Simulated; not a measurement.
# ErIBa3, r2SCANh: a self-consistent calculation at fixed positions

Program: an electronic-structure code (development build), plane waves with its own PAW datasets. The cell is a known structure type with other elements put in, at an estimated volume. It was generated, and needn't be a real material.

## Input

Lengths are in Å, energies in eV and positions fractional. Keys for the starting density, mixing and convergence are left out.

```yaml
crystal:
  lattice:
    - [5.36232064, 0.0, 0.0]
    - [0.0, 5.36232064, 0.0]
    - [0.0, 0.0, 5.36232064]
  atoms:
    - { symbol: Er, position: [0.0, 0.0, 0.0], spin: 3.0 }
    - { symbol: I, position: [0.5, 0.5, 0.5], spin: 0.0 }
    - { symbol: Ba, position: [0.5, 0.5, 0.0], spin: 0.0 }
    - { symbol: Ba, position: [0.0, 0.5, 0.5], spin: 0.0 }
    - { symbol: Ba, position: [0.5, 0.0, 0.5], spin: 0.0 }
kpoints:
  mp_grid: { grid: [2, 2, 2], shift: [0, 0, 0] }
magnetization:
  spin_polarized: true
scf:
  occupations: { method: fermi_dirac }
hamiltonian:
  pseudopotentials: { kind: paw }
  xc: r2scanh
basis:
  ecutwfc: 500
```

## Result

The hybrid ran on the mesh above. Its free energy and density were then corrected to a 4×4×4 mesh, by adding the change that an r2SCAN run showed between the two meshes.

- Free energy: -37511.4087 eV per cell, -7502.2817 eV per atom (its zero depends on the PAW datasets)
- Valence electrons: 69
- Spin: collinear
- Total spin moment of the cell: about 10.3 μB

Electrons near each atom are the smooth valence density's integral over a sphere (radii in Å: Er 1.40, I 1.40, Ba 1.40). The spheres may overlap, only waves up to 11 Å⁻¹ are summed, and the values aren't ionic charges. The spin moments are the program's own, from other spheres that don't overlap.

| Atom | Electrons | Spin moment, μB |
|---|---|---|
| Er 1 | 19.70 | 3.82 |
| I 2 | 16.00 | 0.01 |
| Ba 3 | 7.73 | 0.12 |
| Ba 4 | 7.73 | 0.12 |
| Ba 5 | 7.73 | 0.12 |

Long-wave Fourier components of the smooth valence density, as its integral over the cell times exp(-iG·r), in electrons:

| h k l | d, Å | Re | Im |
|---|---|---|---|
| 0 0 1 | 5.362 | -2.41 | 0.00 |
| 0 1 0 | 5.362 | -2.41 | 0.00 |
| 1 0 0 | 5.362 | -2.41 | 0.00 |
| 0 1 1 | 3.792 | 23.4 | 0.00 |
| 0 1 -1 | 3.792 | 23.4 | 0.00 |
| 1 0 1 | 3.792 | 23.4 | 0.00 |
| 1 0 -1 | 3.792 | 23.4 | 0.00 |
| 1 1 0 | 3.792 | 23.4 | 0.00 |
| 1 -1 0 | 3.792 | 23.4 | 0.00 |
| 1 1 1 | 3.096 | 14.9 | 0.00 |
| 1 1 -1 | 3.096 | 14.9 | 0.00 |
| 1 -1 1 | 3.096 | 14.9 | 0.00 |
| 1 -1 -1 | 3.096 | 14.9 | 0.00 |
| 0 0 2 | 2.681 | 30.5 | 0.00 |

This state isn't known to be the ground state. A hybrid can settle in a wrong state on a partly filled d or f shell, so these values are doubtful.
